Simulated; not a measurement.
# GdB2Co2, a composed functional: a self-consistent calculation at fixed positions

Program: an electronic-structure code (development build), plane waves with its own PAW datasets. The cell is strained, with displaced atoms. It was generated, and needn't be a real material.

## Input

Lengths are in Å, energies in eV and positions fractional. Keys for the starting density, mixing and convergence are left out.

```yaml
crystal:
  lattice:
    - [0.020604, 3.665276, 0.009085]
    - [3.604391, 0.020604, -0.026236]
    - [1.847522, 1.830812, -4.771401]
  atoms:
    - { symbol: Gd, position: [0.005085, 0.977692, 0.995369] }
    - { symbol: B, position: [0.409319, 0.412006, 0.249826] }
    - { symbol: B, position: [0.631339, 0.604682, 0.747791] }
    - { symbol: Co, position: [0.779423, 0.259712, 0.489795] }
    - { symbol: Co, position: [0.234465, 0.733726, 0.503217] }
kpoints:
  mp_grid: { grid: [5, 5, 4], shift: [0.5, 0.5, 0.5] }
magnetization:
  spin_polarized: false
scf:
  occupations: { method: fermi_dirac }
  lower_state_search: "off"
hamiltonian:
  pseudopotentials: { kind: paw }
  xc:
    exchange: { pbe: { weight: 1.0, kappa: 1.181, mu: 0.2305 } }
    correlation: lda
basis:
  ecutwfc: 420
```

## Result

- Free energy: -20068.4938 eV per cell, -4013.6988 eV per atom (its zero depends on the PAW datasets)
- Energy extrapolated to zero smearing: -20068.3208 eV per cell
- Valence electrons: 58
- k-points at the start of the run: 50
- Spin: not polarised

Electrons near each atom are the smooth valence density's integral over a sphere (radii in Å: Gd 1.40, B 1.15, Co 1.39). The spheres may overlap, only waves up to 11 Å⁻¹ are summed, and the values aren't ionic charges.

| Atom | Electrons |
|---|---|
| Gd 1 | 15.95 |
| B 2 | 2.81 |
| B 3 | 2.77 |
| Co 4 | 17.07 |
| Co 5 | 17.09 |

Long-wave Fourier components of the smooth valence density, as its integral over the cell times exp(-iG·r), in electrons:

| h k l | d, Å | Re | Im |
|---|---|---|---|
| 0 0 1 | 4.762 | -15.8 | -0.25 |
| 1 0 0 | 3.426 | 12.9 | -0.20 |
| 1 0 1 | 3.415 | 6.90 | 0.29 |
| 0 1 1 | 3.387 | 10.7 | 2.11 |
| 0 1 0 | 3.354 | 6.50 | 1.73 |
| 1 1 1 | 2.584 | -11.7 | 0.89 |
| 1 -1 0 | 2.555 | -12.0 | -0.23 |
| 1 0 -1 | 2.406 | 5.57 | -0.42 |
| 0 1 2 | 2.400 | 9.84 | 1.61 |
| 1 0 2 | 2.394 | 11.1 | 0.07 |
| 0 0 2 | 2.381 | 28.3 | 1.41 |
| 0 1 -1 | 2.365 | 11.9 | 0.86 |
| 1 1 2 | 2.278 | 28.4 | 1.83 |
| 1 1 0 | 2.265 | 28.9 | 0.30 |

This state isn't known to be the ground state.
